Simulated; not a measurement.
# GdPd3B, PBE: a self-consistent calculation at fixed positions

Program: an electronic-structure code (development build), plane waves with its own PAW datasets. The cell is strained, with displaced atoms. It was generated, and needn't be a real material.

## Input

Lengths are in Å, energies in eV and positions fractional. Keys for the starting density, mixing and convergence are left out.

```yaml
crystal:
  lattice:
    - [3.95613, 0.07701, 0.100034]
    - [0.07701, 4.167459, -0.028506]
    - [0.100034, -0.028506, 4.146979]
  atoms:
    - { symbol: Gd, position: [0.029645, 0.014907, 0.97882] }
    - { symbol: Pd, position: [0.989587, 0.542344, 0.533761] }
    - { symbol: Pd, position: [0.507819, 0.947635, 0.481555] }
    - { symbol: Pd, position: [0.484266, 0.478138, 0.948998] }
    - { symbol: B, position: [0.52348, 0.456988, 0.50211] }
kpoints:
  mp_grid: { grid: [5, 4, 4], shift: [0.5, 0.0, 0.0] }
magnetization:
  spin_polarized: false
scf:
  occupations: { method: fermi_dirac }
  lower_state_search: "off"
hamiltonian:
  pseudopotentials: { kind: paw }
  xc: pbe
basis:
  ecutwfc: 420
```

## Result

- Free energy: -30400.1662 eV per cell, -6080.0332 eV per atom (its zero depends on the PAW datasets)
- Energy extrapolated to zero smearing: -30399.7260 eV per cell
- Valence electrons: 75
- k-points at the start of the run: 42
- Spin: not polarised

Electrons near each atom are the smooth valence density's integral over a sphere (radii in Å: Gd 1.40, Pd 1.40, B 1.15). The spheres may overlap, only waves up to 11 Å⁻¹ are summed, and the values aren't ionic charges.

| Atom | Electrons |
|---|---|
| Gd 1 | 16.16 |
| Pd 2 | 17.96 |
| Pd 3 | 17.81 |
| Pd 4 | 17.89 |
| B 5 | 3.79 |

Long-wave Fourier components of the smooth valence density, as its integral over the cell times exp(-iG·r), in electrons:

| h k l | d, Å | Re | Im |
|---|---|---|---|
| 0 1 0 | 4.165 | -3.06 | 4.60 |
| 0 0 1 | 4.143 | -3.39 | 7.62 |
| 1 0 0 | 3.950 | -3.05 | -1.87 |
| 0 1 -1 | 2.960 | 0.36 | -2.89 |
| 1 0 1 | 2.933 | 1.31 | -3.04 |
| 1 1 0 | 2.923 | 0.16 | -0.91 |
| 0 1 1 | 2.915 | 1.16 | -14.5 |
| 1 -1 0 | 2.813 | 1.37 | -1.41 |
| 1 0 -1 | 2.790 | 0.17 | -5.67 |
| 1 1 1 | 2.418 | 32.9 | 3.57 |
| 1 -1 1 | 2.378 | 34.6 | 2.04 |
| 1 1 -1 | 2.359 | 34.2 | -2.60 |
| 1 -1 -1 | 2.279 | 30.5 | -4.22 |
| 0 2 0 | 2.082 | 27.8 | 1.97 |

This state isn't known to be the ground state.
